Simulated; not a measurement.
# Pt2As2Mn2S4Yb2Na2, r2SCAN: a self-consistent calculation at fixed positions

Program: an electronic-structure code (development build), plane waves with its own PAW datasets. The cell is a stack of two films. It was generated, and needn't be a real material.

## Input

Lengths are in Å, energies in eV and positions fractional. Keys for the starting density, mixing and convergence are left out.

```yaml
crystal:
  lattice:
    - [4.116583, -0.032886, 0.04986]
    - [2.086771, -3.545102, -0.007301]
    - [0.246341, 0.18388, 20.067819]
  atoms:
    - { symbol: Pt, position: [0.103969, 0.231923, 0.139172] }
    - { symbol: Pt, position: [0.509351, 0.476286, 0.327811] }
    - { symbol: As, position: [0.484151, 0.53697, 0.044177] }
    - { symbol: As, position: [0.825616, 0.822441, 0.22751] }
    - { symbol: Mn, position: [0.81653, 0.846507, 0.087196] }
    - { symbol: Mn, position: [0.203978, 0.139257, 0.27613] }
    - { symbol: S, position: [0.392015, 0.743539, 0.418436] }
    - { symbol: S, position: [0.073099, 0.407309, 0.722096] }
    - { symbol: S, position: [0.779818, 0.0626, 0.55777] }
    - { symbol: S, position: [0.409289, 0.727139, 0.860317] }
    - { symbol: Yb, position: [0.133642, 0.392716, 0.480406] }
    - { symbol: Yb, position: [0.761481, 0.06969, 0.797321] }
    - { symbol: Na, position: [0.422073, 0.749658, 0.643835] }
    - { symbol: Na, position: [0.056653, 0.416639, 0.946764] }
kpoints:
  mp_grid: { grid: [5, 5, 1], shift: [0.0, 0.5, 0.0] }
magnetization:
  spin_polarized: false
scf:
  occupations: { method: methfessel_paxton, width: 0.0478 }
  lower_state_search: standard
hamiltonian:
  pseudopotentials: { kind: paw }
  xc: r2scan
basis:
  ecutwfc: 500
```

## Result

- Free energy: -76832.8373 eV per cell, -5488.0598 eV per atom (its zero depends on the PAW datasets)
- Energy extrapolated to zero smearing: -76832.8369 eV per cell
- Valence electrons: 186
- k-points at the start of the run: 13
- Spin: not polarised

Electrons near each atom are the smooth valence density's integral over a sphere (radii in Å: Pt 1.40, As 1.40, Mn 1.40, S 1.32, Yb 1.40, Na 1.40). The spheres may overlap, only waves up to 11 Å⁻¹ are summed, and the values aren't ionic charges.

| Atom | Electrons |
|---|---|
| Pt 1 | 16.91 |
| Pt 2 | 17.27 |
| As 3 | 14.04 |
| As 4 | 14.02 |
| Mn 5 | 14.60 |
| Mn 6 | 14.55 |
| S 7 | 5.90 |
| S 8 | 5.36 |
| S 9 | 5.32 |
| S 10 | 5.43 |
| Yb 11 | 22.04 |
| Yb 12 | 21.99 |
| Na 13 | 8.27 |
| Na 14 | 8.28 |

Long-wave Fourier components of the smooth valence density, as its integral over the cell times exp(-iG·r), in electrons:

| h k l | d, Å | Re | Im |
|---|---|---|---|
| 0 0 1 | 20.061 | 8.04 | -31.2 |
| 0 0 2 | 10.030 | -12.5 | -2.44 |
| 0 0 3 | 6.687 | -18.7 | -19.2 |
| 0 0 4 | 5.015 | 17.7 | -29.0 |
| 0 0 5 | 4.012 | -19.2 | -19.3 |
| 1 1 0 | 3.580 | -11.5 | 6.58 |
| 1 1 1 | 3.532 | -6.68 | 20.2 |
| 1 0 0 | 3.530 | 11.2 | -2.02 |
| 0 1 0 | 3.528 | -7.30 | -12.6 |
| 1 1 -1 | 3.518 | 17.5 | -11.0 |
| 1 0 1 | 3.494 | -11.9 | 16.8 |
| 0 1 -1 | 3.486 | 12.8 | -2.26 |
| 0 1 1 | 3.464 | 9.88 | 18.4 |
| 1 0 -1 | 3.458 | 19.0 | 26.4 |

This state isn't known to be the ground state.
